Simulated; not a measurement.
# B6Ni3La2, a composed functional +U: a self-consistent calculation at fixed positions

Program: an electronic-structure code (development build), plane waves with its own PAW datasets. The cell is a known structure type with other elements put in, then strained and with its atoms displaced. It was generated, and needn't be a real material.

## Input

Lengths are in Å, energies in eV and positions fractional. Keys for the starting density, mixing and convergence are left out.

```yaml
crystal:
  lattice:
    - [3.85413, 4.471046, -0.008264]
    - [3.762831, -4.389594, -0.056981]
    - [0.029331, -0.019539, -3.479236]
  atoms:
    - { symbol: B, position: [0.326171, 0.350858, 0.470125] }
    - { symbol: B, position: [0.695294, 0.722475, 0.495192] }
    - { symbol: Ni, position: [0.995146, 0.990905, 0.42092] }
    - { symbol: B, position: [0.389709, 0.08353, 0.568881] }
    - { symbol: B, position: [0.585643, 0.96293, 0.493219] }
    - { symbol: B, position: [0.082469, 0.392162, 0.443946] }
    - { symbol: B, position: [0.921055, 0.608055, 0.562182] }
    - { symbol: Ni, position: [0.232145, 0.214599, 0.014674] }
    - { symbol: Ni, position: [0.766866, 0.767318, 0.996565] }
    - { symbol: La, position: [0.27858, 0.73217, 0.009447] }
    - { symbol: La, position: [0.728112, 0.266468, 0.997589] }
kpoints:
  mp_grid: { grid: [3, 3, 5], shift: [0.0, 0.0, 0.5] }
magnetization:
  spin_polarized: false
scf:
  occupations: { method: fermi_dirac }
  lower_state_search: "off"
hamiltonian:
  pseudopotentials: { kind: paw }
  xc: { exchange: b88, correlation: lda }
  hubbard:
    projectors: all-electron-ortho-atomic
    sites: [{ species: Ni, l: d, u_eff: 3.88 }]
basis:
  ecutwfc: 420
```

## Result

- Free energy: -31268.3707 eV per cell, -2842.5792 eV per atom (its zero depends on the PAW datasets)
- Energy extrapolated to zero smearing: -31268.3001 eV per cell
- Valence electrons: 94
- k-points at the start of the run: 23
- Spin: not polarised

Electrons near each atom are the smooth valence density's integral over a sphere (radii in Å: B 1.15, Ni 1.38, La 1.40). The spheres may overlap, only waves up to 11 Å⁻¹ are summed, and the values aren't ionic charges.

| Atom | Electrons |
|---|---|
| B 1 | 3.66 |
| B 2 | 3.94 |
| Ni 3 | 18.17 |
| B 4 | 3.67 |
| B 5 | 3.66 |
| B 6 | 3.49 |
| B 7 | 3.39 |
| Ni 8 | 18.63 |
| Ni 9 | 18.76 |
| La 10 | 8.52 |
| La 11 | 8.54 |

Eigenvalues of the Hubbard occupation matrices (for one spin):

- Ni 3 3d: 0.83 0.89 0.91 0.92 0.94
- Ni 8 3d: 0.82 0.87 0.89 0.91 0.94
- Ni 9 3d: 0.84 0.87 0.89 0.91 0.94

Long-wave Fourier components of the smooth valence density, as its integral over the cell times exp(-iG·r), in electrons:

| h k l | d, Å | Re | Im |
|---|---|---|---|
| 1 0 0 | 5.836 | 15.9 | 0.34 |
| 0 1 0 | 5.715 | 19.1 | 1.03 |
| 1 -1 0 | 4.429 | 34.4 | -1.60 |
| 1 1 0 | 3.807 | -12.6 | 0.49 |
| 0 0 1 | 3.479 | 16.4 | -7.88 |
| 0 1 1 | 2.999 | -9.20 | -6.44 |
| 1 0 1 | 2.996 | -11.2 | -7.12 |
| 1 0 -1 | 2.981 | -7.28 | 6.63 |
| 0 1 -1 | 2.945 | -6.34 | 5.77 |
| 2 0 0 | 2.918 | -19.7 | 1.31 |
| 0 2 0 | 2.858 | -18.3 | -1.13 |
| 2 -1 0 | 2.773 | 16.8 | -0.24 |
| 1 -1 -1 | 2.751 | 6.48 | 6.31 |
| 1 -2 0 | 2.734 | 19.1 | -2.45 |

This state isn't known to be the ground state.
